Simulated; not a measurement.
# Hg6S4Cl4, a composed functional: a self-consistent calculation at fixed positions

Program: an electronic-structure code (development build), plane waves with its own PAW datasets. The cell is strained, with displaced atoms. It was generated, and needn't be a real material.

## Input

Lengths are in Å, energies in eV and positions fractional. Keys for the starting density, mixing and convergence are left out.

```yaml
crystal:
  lattice:
    - [-4.695827, 4.59654, 4.769838]
    - [4.285939, -4.39906, 4.16247]
    - [4.651622, 4.354855, -4.572358]
  atoms:
    - { symbol: Hg, position: [0.236943, 0.542159, 0.295602] }
    - { symbol: Hg, position: [0.751142, 0.947913, 0.197927] }
    - { symbol: Hg, position: [0.303063, 0.243113, 0.547764] }
    - { symbol: Hg, position: [0.199721, 0.753004, 0.942716] }
    - { symbol: Hg, position: [0.541806, 0.304767, 0.240774] }
    - { symbol: Hg, position: [0.947058, 0.205215, 0.753989] }
    - { symbol: S, position: [0.533361, 0.536823, 0.540221] }
    - { symbol: S, position: [0.502779, 0.005664, 0.967329] }
    - { symbol: S, position: [0.956272, 0.502362, 0.999676] }
    - { symbol: S, position: [0.996843, 0.959706, 0.49618] }
    - { symbol: Cl, position: [0.023139, 0.022411, 0.016458] }
    - { symbol: Cl, position: [0.499959, 0.008224, 0.481119] }
    - { symbol: Cl, position: [0.491278, 0.50002, 0.000338] }
    - { symbol: Cl, position: [0.991455, 0.473723, 0.490695] }
kpoints:
  mp_grid: { grid: [3, 3, 3], shift: [0.0, 0.0, 0.0] }
magnetization:
  spin_polarized: false
scf:
  occupations: { method: fermi_dirac }
  lower_state_search: "off"
hamiltonian:
  pseudopotentials: { kind: paw }
  xc: { exchange: { pbe: 0.67, b88: 0.33 }, correlation: vwn5 }
basis:
  ecutwfc: 420
```

## Result

- Free energy: -91618.6086 eV per cell, -6544.1863 eV per atom (its zero depends on the PAW datasets)
- Energy extrapolated to zero smearing: -91618.6086 eV per cell
- Valence electrons: 172
- k-points at the start of the run: 14
- Spin: not polarised

Electrons near each atom are the smooth valence density's integral over a sphere (radii in Å: Hg 1.40, S 1.32, Cl 1.28). The spheres may overlap, only waves up to 11 Å⁻¹ are summed, and the values aren't ionic charges.

| Atom | Electrons |
|---|---|
| Hg 1 | 18.56 |
| Hg 2 | 18.60 |
| Hg 3 | 18.61 |
| Hg 4 | 18.55 |
| Hg 5 | 18.60 |
| Hg 6 | 18.57 |
| S 7 | 5.35 |
| S 8 | 5.39 |
| S 9 | 5.35 |
| S 10 | 5.34 |
| Cl 11 | 6.22 |
| Cl 12 | 6.22 |
| Cl 13 | 6.24 |
| Cl 14 | 6.21 |

Long-wave Fourier components of the smooth valence density, as its integral over the cell times exp(-iG·r), in electrons:

| h k l | d, Å | Re | Im |
|---|---|---|---|
| 1 0 -1 | 6.604 | 0.12 | -19.9 |
| 1 0 0 | 6.450 | 0.79 | -21.5 |
| 1 -1 0 | 6.334 | 0.15 | 19.2 |
| 0 0 1 | 6.291 | 1.83 | -21.8 |
| 0 1 -1 | 6.175 | 0.43 | 20.0 |
| 0 1 0 | 6.027 | -0.28 | -22.9 |
| 1 -1 1 | 4.472 | -19.7 | -1.97 |
| 1 -1 -1 | 4.455 | -20.4 | 2.65 |
| 1 1 -1 | 4.449 | -20.5 | -2.97 |
| 2 0 -1 | 3.816 | 17.7 | -33.8 |
| 2 -1 -1 | 3.794 | -17.2 | 33.8 |
| 2 -1 0 | 3.769 | -21.0 | 36.7 |
| 1 0 -2 | 3.718 | -19.0 | -35.9 |
| 1 1 -2 | 3.692 | -17.6 | -34.4 |

This state isn't known to be the ground state.
